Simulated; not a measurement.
# Bi4Pt6S4, revPBE: a self-consistent calculation at fixed positions

Program: an electronic-structure code (development build), plane waves with its own PAW datasets. The cell is strained, with displaced atoms. It was generated, and needn't be a real material.

## Input

Lengths are in Å, energies in eV and positions fractional. Keys for the starting density, mixing and convergence are left out.

```yaml
crystal:
  lattice:
    - [-4.203782, 4.236795, 4.225442]
    - [4.375757, -4.14423, 4.304853]
    - [4.308598, 4.249046, -4.132878]
  atoms:
    - { symbol: Bi, position: [0.452674, 0.953172, 0.434161] }
    - { symbol: Bi, position: [0.055217, 0.006143, 0.002524] }
    - { symbol: Bi, position: [0.01504, 0.477159, 0.47225] }
    - { symbol: Bi, position: [0.458578, 0.492092, 0.983649] }
    - { symbol: Pt, position: [0.267808, 0.532497, 0.329779] }
    - { symbol: Pt, position: [0.759986, 0.008601, 0.286537] }
    - { symbol: Pt, position: [0.248092, 0.238569, 0.530501] }
    - { symbol: Pt, position: [0.197656, 0.741875, 0.95835] }
    - { symbol: Pt, position: [0.506519, 0.298667, 0.221944] }
    - { symbol: Pt, position: [0.995193, 0.200539, 0.780896] }
    - { symbol: S, position: [0.920743, 0.456608, 0.967794] }
    - { symbol: S, position: [0.984349, 0.92948, 0.460874] }
    - { symbol: S, position: [0.582601, 0.588417, 0.579917] }
    - { symbol: S, position: [0.465394, 0.959508, 0.91993] }
kpoints:
  mp_grid: { grid: [3, 3, 3], shift: [0.5, 0.5, 0.0] }
magnetization:
  spin_polarized: false
scf:
  occupations: { method: fermi_dirac, width: 0.0638 }
  lower_state_search: "off"
hamiltonian:
  pseudopotentials: { kind: paw }
  xc: revpbe
basis:
  ecutwfc: 420
```

## Result

- Free energy: -128445.9753 eV per cell, -9174.7125 eV per atom (its zero depends on the PAW datasets)
- Energy extrapolated to zero smearing: -128445.9406 eV per cell
- Valence electrons: 192
- k-points at the start of the run: 14
- Spin: not polarised

Electrons near each atom are the smooth valence density's integral over a sphere (radii in Å: Bi 1.40, Pt 1.40, S 1.32). The spheres may overlap, only waves up to 11 Å⁻¹ are summed, and the values aren't ionic charges.

| Atom | Electrons |
|---|---|
| Bi 1 | 12.77 |
| Bi 2 | 12.97 |
| Bi 3 | 12.93 |
| Bi 4 | 12.81 |
| Pt 5 | 17.28 |
| Pt 6 | 17.18 |
| Pt 7 | 17.07 |
| Pt 8 | 17.22 |
| Pt 9 | 16.94 |
| Pt 10 | 17.11 |
| S 11 | 5.33 |
| S 12 | 5.79 |
| S 13 | 5.34 |
| S 14 | 5.33 |

Long-wave Fourier components of the smooth valence density, as its integral over the cell times exp(-iG·r), in electrons:

| h k l | d, Å | Re | Im |
|---|---|---|---|
| 0 1 0 | 6.205 | 0.61 | -22.5 |
| 0 0 1 | 6.139 | -4.34 | -23.7 |
| 1 0 0 | 6.077 | 4.80 | -37.5 |
| 1 -1 0 | 5.995 | 7.02 | 25.3 |
| 1 0 -1 | 5.964 | -3.07 | -28.2 |
| 0 1 -1 | 5.950 | 1.27 | 14.7 |
| 1 -1 -1 | 4.339 | 0.90 | -21.2 |
| 1 1 -1 | 4.262 | 2.38 | -0.95 |
| 1 -1 1 | 4.241 | 1.59 | -9.78 |
| 0 1 1 | 3.609 | 2.80 | 15.6 |
| 1 1 0 | 3.574 | 12.4 | 16.5 |
| 1 0 1 | 3.555 | 7.72 | 24.8 |
| 1 -2 0 | 3.524 | 1.34 | 30.5 |
| 0 2 -1 | 3.494 | -19.7 | 28.0 |

This state isn't known to be the ground state.
